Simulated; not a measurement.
# H8, r2SCAN: a self-consistent calculation at fixed positions

Program: an electronic-structure code (development build), plane waves with its own PAW datasets. The cell is a known structure type with other elements put in, at an estimated volume, with no exact symmetry. It was generated, and needn't be a real material.

## Input

Lengths are in Å, energies in eV and positions fractional. Keys for the starting density, mixing and convergence are left out.

```yaml
crystal:
  lattice:
    - [3.80780547, -0.00139155, 0.00169074]
    - [-0.00139155, 3.80437279, 0.00438749]
    - [0.00169074, 0.00438749, 3.80223125]
  atoms:
    - { symbol: H, position: [0.01413, 0.003201, 0.999401] }
    - { symbol: H, position: [0.49768, 0.462912, 0.526847] }
    - { symbol: H, position: [0.998836, 0.517413, 0.253842] }
    - { symbol: H, position: [0.039898, 0.480149, 0.735163] }
    - { symbol: H, position: [0.209986, 0.02242, 0.49103] }
    - { symbol: H, position: [0.725781, 0.010584, 0.517335] }
    - { symbol: H, position: [0.527835, 0.743194, 0.994587] }
    - { symbol: H, position: [0.507987, 0.257981, 0.965916] }
kpoints:
  mp_grid: { grid: [5, 5, 5], shift: [0.0, 0.0, 0.0] }
magnetization:
  spin_polarized: true
scf:
  occupations: { method: fermi_dirac }
hamiltonian:
  pseudopotentials: { kind: paw }
  xc: r2scan
basis:
  ecutwfc: 500
```

## Result

- Free energy: -113.1459 eV per cell, -14.1432 eV per atom (its zero depends on the PAW datasets)
- Energy extrapolated to zero smearing: -113.1198 eV per cell
- Valence electrons: 8
- k-points at the start of the run: 63
- Spin: collinear
- Total spin moment of the cell: about -0.1 μB

Electrons near each atom are the smooth valence density's integral over a sphere (radii in Å: H 0.66). The spheres may overlap, only waves up to 11 Å⁻¹ are summed, and the values aren't ionic charges. The spin moments are the program's own, from other spheres that don't overlap.

| Atom | Electrons | Spin moment, μB |
|---|---|---|
| H 1 | 0.42 | -0.23 |
| H 2 | 0.42 | 0.16 |
| H 3 | 0.42 | 0.20 |
| H 4 | 0.42 | -0.18 |
| H 5 | 0.42 | 0.26 |
| H 6 | 0.42 | -0.26 |
| H 7 | 0.42 | 0.00 |
| H 8 | 0.41 | -0.03 |

Long-wave Fourier components of the smooth valence density, as its integral over the cell times exp(-iG·r), in electrons:

| h k l | d, Å | Re | Im |
|---|---|---|---|
| 1 0 0 | 3.808 | 0.07 | -0.07 |
| 0 1 0 | 3.804 | -0.04 | -0.33 |
| 0 0 1 | 3.802 | -0.07 | 0.33 |
| 0 1 1 | 2.692 | 0.23 | 0.19 |
| 1 -1 0 | 2.692 | 0.23 | 0.01 |
| 1 0 1 | 2.692 | -0.08 | -0.18 |
| 1 1 0 | 2.690 | 0.00 | 0.20 |
| 1 0 -1 | 2.689 | -0.15 | 0.34 |
| 0 1 -1 | 2.686 | -0.22 | 0.31 |
| 1 1 1 | 2.199 | -0.11 | -0.10 |
| 1 -1 -1 | 2.198 | 0.27 | -0.07 |
| 1 -1 1 | 2.196 | -0.06 | 0.12 |
| 1 1 -1 | 2.194 | 0.22 | -0.27 |
| 2 0 0 | 1.904 | 1.14 | -0.54 |

This state isn't known to be the ground state.
